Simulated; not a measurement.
# Bi2Cl4Cu2S2, HSE06: a self-consistent calculation at fixed positions

Program: an electronic-structure code (development build), plane waves with its own PAW datasets. The cell is strained, with displaced atoms. It was generated, and needn't be a real material.

## Input

Lengths are in Å, energies in eV and positions fractional. Keys for the starting density, mixing and convergence are left out.

```yaml
crystal:
  lattice:
    - [4.03532, 0.107864, -0.039302]
    - [1.84392, -6.243393, -0.133385]
    - [0.085131, -0.152944, -8.835144]
  atoms:
    - { symbol: Bi, position: [0.299588, 0.385461, 0.75469] }
    - { symbol: Bi, position: [0.717877, 0.598278, 0.250603] }
    - { symbol: Cl, position: [0.33971, 0.305371, 0.433691] }
    - { symbol: Cl, position: [0.666824, 0.700044, 0.929165] }
    - { symbol: Cl, position: [0.644169, 0.705792, 0.552348] }
    - { symbol: Cl, position: [0.3466, 0.291695, 0.063507] }
    - { symbol: Cu, position: [0.007862, 0.998922, 0.496681] }
    - { symbol: Cu, position: [0.990579, 0.005071, 0.993227] }
    - { symbol: S, position: [0.972428, 0.1168, 0.756237] }
    - { symbol: S, position: [0.049652, 0.86581, 0.251445] }
kpoints:
  mp_grid: { grid: [3, 2, 1], shift: [0, 0, 0] }
magnetization:
  spin_polarized: false
scf:
  occupations: { method: fermi_dirac }
hamiltonian:
  pseudopotentials: { kind: paw }
  xc: hse06
basis:
  ecutwfc: 420
```

## Result

The hybrid ran on the mesh above. Its free energy and density were then corrected to a 5×3×2 mesh, by adding the change that a PBE run showed between the two meshes.

- Free energy: -44180.4390 eV per cell, -4418.0439 eV per atom (its zero depends on the PAW datasets)
- Valence electrons: 108
- k-points at the start of the run: 4
- Spin: not polarised

Electrons near each atom are the smooth valence density's integral over a sphere (radii in Å: Bi 1.40, Cl 1.28, Cu 1.40, S 1.32). The spheres may overlap, only waves up to 11 Å⁻¹ are summed, and the values aren't ionic charges.

| Atom | Electrons |
|---|---|
| Bi 1 | 12.57 |
| Bi 2 | 12.57 |
| Cl 3 | 6.20 |
| Cl 4 | 6.20 |
| Cl 5 | 6.20 |
| Cl 6 | 6.21 |
| Cu 7 | 18.27 |
| Cu 8 | 18.44 |
| S 9 | 5.47 |
| S 10 | 5.42 |

Long-wave Fourier components of the smooth valence density, as its integral over the cell times exp(-iG·r), in electrons:

| h k l | d, Å | Re | Im |
|---|---|---|---|
| 0 0 1 | 8.829 | 0.28 | 0.12 |
| 0 1 0 | 6.287 | 15.8 | -0.98 |
| 0 1 1 | 5.211 | 12.6 | 0.03 |
| 0 1 -1 | 5.036 | -12.1 | -3.04 |
| 0 0 2 | 4.415 | 18.2 | 4.22 |
| 1 0 0 | 3.901 | 23.9 | -0.13 |
| 1 1 0 | 3.778 | 19.0 | -0.31 |
| 0 1 2 | 3.676 | 37.4 | 1.49 |
| 1 0 1 | 3.580 | 10.8 | 1.27 |
| 1 0 -1 | 3.556 | -9.93 | 2.10 |
| 0 1 -2 | 3.553 | 37.4 | -0.88 |
| 1 1 1 | 3.512 | -8.29 | 2.02 |
| 1 1 -1 | 3.436 | 7.49 | 1.13 |
| 0 2 0 | 3.144 | 21.2 | -0.28 |

This state isn't known to be the ground state.
